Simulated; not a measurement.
# Pd3S8P2, a composed functional: a self-consistent calculation at fixed positions

Program: an electronic-structure code (development build), plane waves with its own PAW datasets. The cell is disordered. It was generated, and needn't be a real material.

## Input

Lengths are in Å, energies in eV and positions fractional. Keys for the starting density, mixing and convergence are left out.

```yaml
crystal:
  lattice:
    - [6.23052, -0.968499, -0.743525]
    - [0.150927, 7.412296, 0.927124]
    - [-1.546521, 0.689459, 7.055761]
  atoms:
    - { symbol: Pd, position: [0.564131, 0.77447, 0.860639] }
    - { symbol: Pd, position: [0.672316, 0.870913, 0.435281] }
    - { symbol: Pd, position: [0.789576, 0.400686, 0.146594] }
    - { symbol: S, position: [0.776685, 0.508431, 0.714628] }
    - { symbol: S, position: [0.365057, 0.108251, 0.901662] }
    - { symbol: S, position: [0.311676, 0.553394, 0.428742] }
    - { symbol: S, position: [0.911259, 0.10366, 0.923089] }
    - { symbol: S, position: [0.025367, 0.288799, 0.588702] }
    - { symbol: S, position: [0.57027, 0.198293, 0.562592] }
    - { symbol: P, position: [0.177649, 0.970701, 0.544649] }
    - { symbol: P, position: [0.308997, 0.308063, 0.166589] }
    - { symbol: S, position: [0.975086, 0.792079, 0.222206] }
    - { symbol: S, position: [0.149385, 0.653554, 0.985496] }
kpoints:
  mp_grid: { grid: [3, 3, 3], shift: [0.5, 0.5, 0.0] }
magnetization:
  spin_polarized: false
scf:
  occupations: { method: fermi_dirac, width: 0.1217 }
  lower_state_search: "off"
hamiltonian:
  pseudopotentials: { kind: paw }
  xc: { exchange: { b88: 0.21, pbe: 0.79 }, correlation: pbe }
basis:
  ecutwfc: 420
```

## Result

- Free energy: -29651.0791 eV per cell, -2280.8522 eV per atom (its zero depends on the PAW datasets)
- Energy extrapolated to zero smearing: -29650.7551 eV per cell
- Valence electrons: 112
- k-points at the start of the run: 14
- Spin: not polarised

Electrons near each atom are the smooth valence density's integral over a sphere (radii in Å: Pd 1.40, S 1.32, P 1.39). The spheres may overlap, only waves up to 11 Å⁻¹ are summed, and the values aren't ionic charges.

| Atom | Electrons |
|---|---|
| Pd 1 | 16.79 |
| Pd 2 | 16.79 |
| Pd 3 | 16.78 |
| S 4 | 4.85 |
| S 5 | 4.88 |
| S 6 | 4.85 |
| S 7 | 4.85 |
| S 8 | 4.85 |
| S 9 | 4.90 |
| P 10 | 3.79 |
| P 11 | 3.75 |
| S 12 | 4.88 |
| S 13 | 4.86 |

Long-wave Fourier components of the smooth valence density, as its integral over the cell times exp(-iG·r), in electrons:

| h k l | d, Å | Re | Im |
|---|---|---|---|
| 0 1 0 | 7.280 | -0.05 | 10.6 |
| 0 0 1 | 6.727 | 3.41 | -1.13 |
| 1 0 0 | 5.957 | -10.1 | 26.3 |
| 0 1 1 | 5.432 | -17.8 | 7.21 |
| 1 0 -1 | 5.388 | -2.55 | 10.7 |
| 1 -1 -1 | 4.851 | 2.63 | -15.2 |
| 1 -1 0 | 4.806 | -3.70 | 12.9 |
| 0 1 -1 | 4.562 | -4.91 | -11.0 |
| 1 1 0 | 4.436 | -14.3 | -16.2 |
| 1 1 -1 | 3.948 | -2.40 | -9.40 |
| 1 0 1 | 3.889 | 9.03 | -10.9 |
| 0 2 0 | 3.640 | -10.7 | 21.4 |
| 1 1 1 | 3.499 | 17.8 | -19.3 |
| 0 2 1 | 3.462 | 11.2 | -14.9 |

This state isn't known to be the ground state.
